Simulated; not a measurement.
# CaTiO3, PBE0: a self-consistent calculation at fixed positions

Program: an electronic-structure code (development build), plane waves with its own PAW datasets. The cell matches entry 1011210 of the Crystallography Open Database, at 0.987 times its volume per atom.

## Input

Lengths are in Å, energies in eV and positions fractional. Keys for the starting density, mixing and convergence are left out.

```yaml
crystal:
  lattice:
    - [2.63975511, 2.67161938, 0.0]
    - [2.63975511, -2.67161938, 0.0]
    - [0.0, 0.0, -3.7609789]
  atoms:
    - { symbol: Ca, position: [0.5, 0.5, 0.0], spin: 0.0 }
    - { symbol: Ti, position: [0.0, 0.0, 0.5], spin: 1.0 }
    - { symbol: O, position: [0.0, 0.0, 0.0], spin: 0.0 }
    - { symbol: O, position: [0.5, 0.0, 0.5], spin: 0.0 }
    - { symbol: O, position: [0.0, 0.5, 0.5], spin: 0.0 }
kpoints:
  mp_grid: { grid: [3, 3, 3], shift: [0, 0, 0] }
magnetization:
  spin_polarized: true
scf:
  occupations: { method: gaussian, width: 0.0734 }
hamiltonian:
  pseudopotentials: { kind: paw }
  xc: pbe0
basis:
  ecutwfc: 420
```

## Result

The hybrid ran on the mesh above. Its free energy and density were then corrected to a 5×5×5 mesh, by adding the change that a PBE run showed between the two meshes.

- Free energy: -6027.3741 eV per cell, -1205.4748 eV per atom (its zero depends on the PAW datasets)
- Valence electrons: 40
- k-points at the start of the run: 8
- Spin: collinear, with every site's spin moment under 0.01 μB

Electrons near each atom are the smooth valence density's integral over a sphere (radii in Å: Ca 1.40, Ti 1.40, O 0.95). The spheres may overlap, only waves up to 11 Å⁻¹ are summed, and the values aren't ionic charges.

| Atom | Electrons |
|---|---|
| Ca 1 | 8.38 |
| Ti 2 | 12.80 |
| O 3 | 5.86 |
| O 4 | 5.86 |
| O 5 | 5.86 |

Long-wave Fourier components of the smooth valence density, as its integral over the cell times exp(-iG·r), in electrons:

| h k l | d, Å | Re | Im |
|---|---|---|---|
| 0 0 1 | 3.761 | -6.82 | 0.00 |
| 0 1 0 | 3.756 | 6.82 | 0.00 |
| 1 0 0 | 3.756 | 6.82 | 0.00 |
| 1 -1 0 | 2.672 | 7.29 | 0.00 |
| 0 1 1 | 2.658 | -7.25 | 0.00 |
| 0 1 -1 | 2.658 | -7.25 | 0.00 |
| 1 0 1 | 2.658 | -7.25 | 0.00 |
| 1 0 -1 | 2.658 | -7.25 | 0.00 |
| 1 1 0 | 2.640 | 7.21 | 0.00 |
| 1 -1 1 | 2.178 | 9.08 | 0.00 |
| 1 -1 -1 | 2.178 | 9.08 | 0.00 |
| 1 1 1 | 2.161 | 8.98 | 0.00 |
| 1 1 -1 | 2.161 | 8.98 | 0.00 |
| 0 0 2 | 1.881 | 16.0 | 0.00 |

This state isn't known to be the ground state. A hybrid can settle in a wrong state on a partly filled d or f shell, so these values are doubtful.
